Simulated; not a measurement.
# Pb4Y2, PBE: a self-consistent calculation at fixed positions

Program: an electronic-structure code (development build), plane waves with its own PAW datasets. The cell matches entry 1523371 of the Crystallography Open Database, at 1.004 times its volume per atom.

## Input

Lengths are in Å, energies in eV and positions fractional. Keys for the starting density, mixing and convergence are left out.

```yaml
crystal:
  lattice:
    - [4.55656, 0.0, 0.0]
    - [2.27828, -8.241866, 0.0]
    - [0.0, 0.0, -4.456416]
  atoms:
    - { symbol: Pb, position: [0.43, 0.14, 0.75] }
    - { symbol: Pb, position: [0.57, 0.86, 0.25] }
    - { symbol: "Y", position: [0.1, 0.8, 0.75] }
    - { symbol: "Y", position: [0.9, 0.2, 0.25] }
    - { symbol: Pb, position: [0.75, 0.5, 0.75] }
    - { symbol: Pb, position: [0.25, 0.5, 0.25] }
kpoints:
  mp_grid: { grid: [4, 3, 4], shift: [0.5, 0.0, 0.5] }
magnetization:
  spin_polarized: false
scf:
  occupations: { method: fermi_dirac }
  lower_state_search: "off"
hamiltonian:
  pseudopotentials: { kind: paw }
  xc: pbe
basis:
  ecutwfc: 420
```

## Result

- Free energy: -55325.2773 eV per cell, -9220.8796 eV per atom (its zero depends on the PAW datasets)
- Energy extrapolated to zero smearing: -55325.2236 eV per cell
- Valence electrons: 78
- k-points at the start of the run: 12
- Spin: not polarised

Electrons near each atom are the smooth valence density's integral over a sphere (radii in Å: Pb 1.40, Y 1.40). The spheres may overlap, only waves up to 11 Å⁻¹ are summed, and the values aren't ionic charges.

| Atom | Electrons |
|---|---|
| Pb 1 | 12.12 |
| Pb 2 | 12.12 |
| Y 3 | 8.84 |
| Y 4 | 8.84 |
| Pb 5 | 12.10 |
| Pb 6 | 12.10 |

Long-wave Fourier components of the smooth valence density, as its integral over the cell times exp(-iG·r), in electrons:

| h k l | d, Å | Re | Im |
|---|---|---|---|
| 0 1 0 | 8.242 | -3.20 | 0.00 |
| 1 0 0 | 4.392 | -6.47 | 0.00 |
| 1 1 0 | 4.392 | -6.47 | 0.00 |
| 0 2 0 | 4.121 | 4.43 | 0.00 |
| 0 1 1 | 3.920 | 1.74 | 0.00 |
| 0 1 -1 | 3.920 | -1.74 | 0.00 |
| 1 2 0 | 3.507 | -8.10 | 0.00 |
| 1 -1 0 | 3.507 | -8.10 | 0.00 |
| 1 0 1 | 3.128 | -2.63 | 0.00 |
| 1 0 -1 | 3.128 | 2.63 | 0.00 |
| 1 1 1 | 3.128 | 2.62 | 0.00 |
| 1 1 -1 | 3.128 | -2.62 | 0.00 |
| 0 2 1 | 3.026 | 8.73 | 0.00 |
| 0 2 -1 | 3.026 | -8.73 | 0.00 |

This state isn't known to be the ground state.
